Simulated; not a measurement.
# NiGa, PBE: a self-consistent calculation at fixed positions

Program: an electronic-structure code (development build), plane waves with its own PAW datasets. The cell is a known structure type with other elements put in, at an estimated volume. It was generated, and needn't be a real material.

## Input

Lengths are in Å, energies in eV and positions fractional. Keys for the starting density, mixing and convergence are left out.

```yaml
crystal:
  lattice:
    - [2.982481, 0.0, 0.0]
    - [0.0, 2.982481, 0.0]
    - [0.0, 0.0, 2.982481]
  atoms:
    - { symbol: Ni, position: [0.5, 0.5, 0.5] }
    - { symbol: Ga, position: [0.0, 0.0, 0.0] }
kpoints:
  mp_grid: { grid: [6, 6, 6], shift: [0.5, 0.5, 0.5] }
magnetization:
  spin_polarized: false
scf:
  occupations: { method: fermi_dirac, width: 0.0219 }
  lower_state_search: "off"
hamiltonian:
  pseudopotentials: { kind: paw }
  xc: pbe
basis:
  ecutwfc: 420
```

## Result

- Free energy: -9623.4161 eV per cell, -4811.7081 eV per atom (its zero depends on the PAW datasets)
- Energy extrapolated to zero smearing: -9623.4149 eV per cell
- Valence electrons: 31
- k-points at the start of the run: 10
- Spin: not polarised

Electrons near each atom are the smooth valence density's integral over a sphere (radii in Å: Ni 1.38, Ga 1.40). The spheres may overlap, only waves up to 11 Å⁻¹ are summed, and the values aren't ionic charges.

| Atom | Electrons |
|---|---|
| Ni 1 | 17.82 |
| Ga 2 | 12.31 |

Long-wave Fourier components of the smooth valence density, as its integral over the cell times exp(-iG·r), in electrons:

| h k l | d, Å | Re | Im |
|---|---|---|---|
| 0 0 1 | 2.982 | -4.57 | 0.00 |
| 0 1 0 | 2.982 | -4.57 | 0.00 |
| 1 0 0 | 2.982 | -4.57 | 0.00 |
| 0 1 1 | 2.109 | 18.1 | 0.00 |
| 0 1 -1 | 2.109 | 18.1 | 0.00 |
| 1 0 1 | 2.109 | 18.1 | 0.00 |
| 1 0 -1 | 2.109 | 18.1 | 0.00 |
| 1 1 0 | 2.109 | 18.1 | 0.00 |
| 1 -1 0 | 2.109 | 18.1 | 0.00 |
| 1 1 1 | 1.722 | -3.03 | 0.00 |
| 1 1 -1 | 1.722 | -3.03 | 0.00 |
| 1 -1 1 | 1.722 | -3.03 | 0.00 |
| 1 -1 -1 | 1.722 | -3.03 | 0.00 |
| 0 0 2 | 1.491 | 13.2 | 0.00 |

This state isn't known to be the ground state.
